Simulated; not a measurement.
# Au4Ge8, PBEsol: a self-consistent calculation at fixed positions

Program: an electronic-structure code (development build), plane waves with its own PAW datasets. The cell is a known structure type with other elements put in, at an estimated volume. It was generated, and needn't be a real material.

## Input

Lengths are in Å, energies in eV and positions fractional. Keys for the starting density, mixing and convergence are left out.

```yaml
crystal:
  lattice:
    - [6.343494, 0.0, 0.0]
    - [0.0, 4.398097, 0.0]
    - [0.0, 0.0, 7.942072]
  atoms:
    - { symbol: Au, position: [0.24296, 0.25, 0.39987] }
    - { symbol: Au, position: [0.25704, 0.75, 0.89987] }
    - { symbol: Au, position: [0.74296, 0.25, 0.10013] }
    - { symbol: Au, position: [0.75704, 0.75, 0.60013] }
    - { symbol: Ge, position: [0.1474, 0.25, 0.08075] }
    - { symbol: Ge, position: [0.3526, 0.75, 0.58075] }
    - { symbol: Ge, position: [0.6474, 0.25, 0.41925] }
    - { symbol: Ge, position: [0.8526, 0.75, 0.91925] }
    - { symbol: Ge, position: [0.01605, 0.25, 0.67592] }
    - { symbol: Ge, position: [0.48395, 0.75, 0.17592] }
    - { symbol: Ge, position: [0.51605, 0.25, 0.82408] }
    - { symbol: Ge, position: [0.98395, 0.75, 0.32408] }
kpoints:
  mp_grid: { grid: [3, 4, 3], shift: [0.0, 0.5, 0.0] }
magnetization:
  spin_polarized: false
scf:
  occupations: { method: fermi_dirac }
  lower_state_search: "off"
hamiltonian:
  pseudopotentials: { kind: paw }
  xc: pbesol
basis:
  ecutwfc: 420
```

## Result

- Free energy: -86055.2218 eV per cell, -7171.2685 eV per atom (its zero depends on the PAW datasets)
- Energy extrapolated to zero smearing: -86055.1610 eV per cell
- Valence electrons: 188
- k-points at the start of the run: 8
- Spin: not polarised

Electrons near each atom are the smooth valence density's integral over a sphere (radii in Å: Au 1.40, Ge 1.40). The spheres may overlap, only waves up to 11 Å⁻¹ are summed, and the values aren't ionic charges.

| Atom | Electrons |
|---|---|
| Au 1 | 18.03 |
| Au 2 | 18.03 |
| Au 3 | 18.03 |
| Au 4 | 18.03 |
| Ge 5 | 12.92 |
| Ge 6 | 12.92 |
| Ge 7 | 12.92 |
| Ge 8 | 12.92 |
| Ge 9 | 12.73 |
| Ge 10 | 12.73 |
| Ge 11 | 12.73 |
| Ge 12 | 12.73 |

Long-wave Fourier components of the smooth valence density, as its integral over the cell times exp(-iG·r), in electrons:

| h k l | d, Å | Re | Im |
|---|---|---|---|
| 1 0 1 | 4.957 | 1.52 | 0.00 |
| 1 0 -1 | 4.957 | 1.52 | 0.00 |
| 0 0 2 | 3.971 | 14.5 | 0.00 |
| 0 1 1 | 3.848 | -15.2 | 0.00 |
| 0 1 -1 | 3.848 | 15.2 | 0.00 |
| 1 0 2 | 3.366 | 17.6 | 0.00 |
| 1 0 -2 | 3.366 | -17.6 | 0.00 |
| 1 1 1 | 3.290 | 14.3 | 0.00 |
| 1 1 -1 | 3.290 | 14.3 | 0.00 |
| 1 -1 1 | 3.290 | -14.3 | 0.00 |
| 1 -1 -1 | 3.290 | -14.3 | 0.00 |
| 2 0 0 | 3.172 | -20.9 | 0.00 |
| 2 0 1 | 2.946 | -13.3 | 0.00 |
| 2 0 -1 | 2.946 | 13.3 | 0.00 |

This state isn't known to be the ground state.
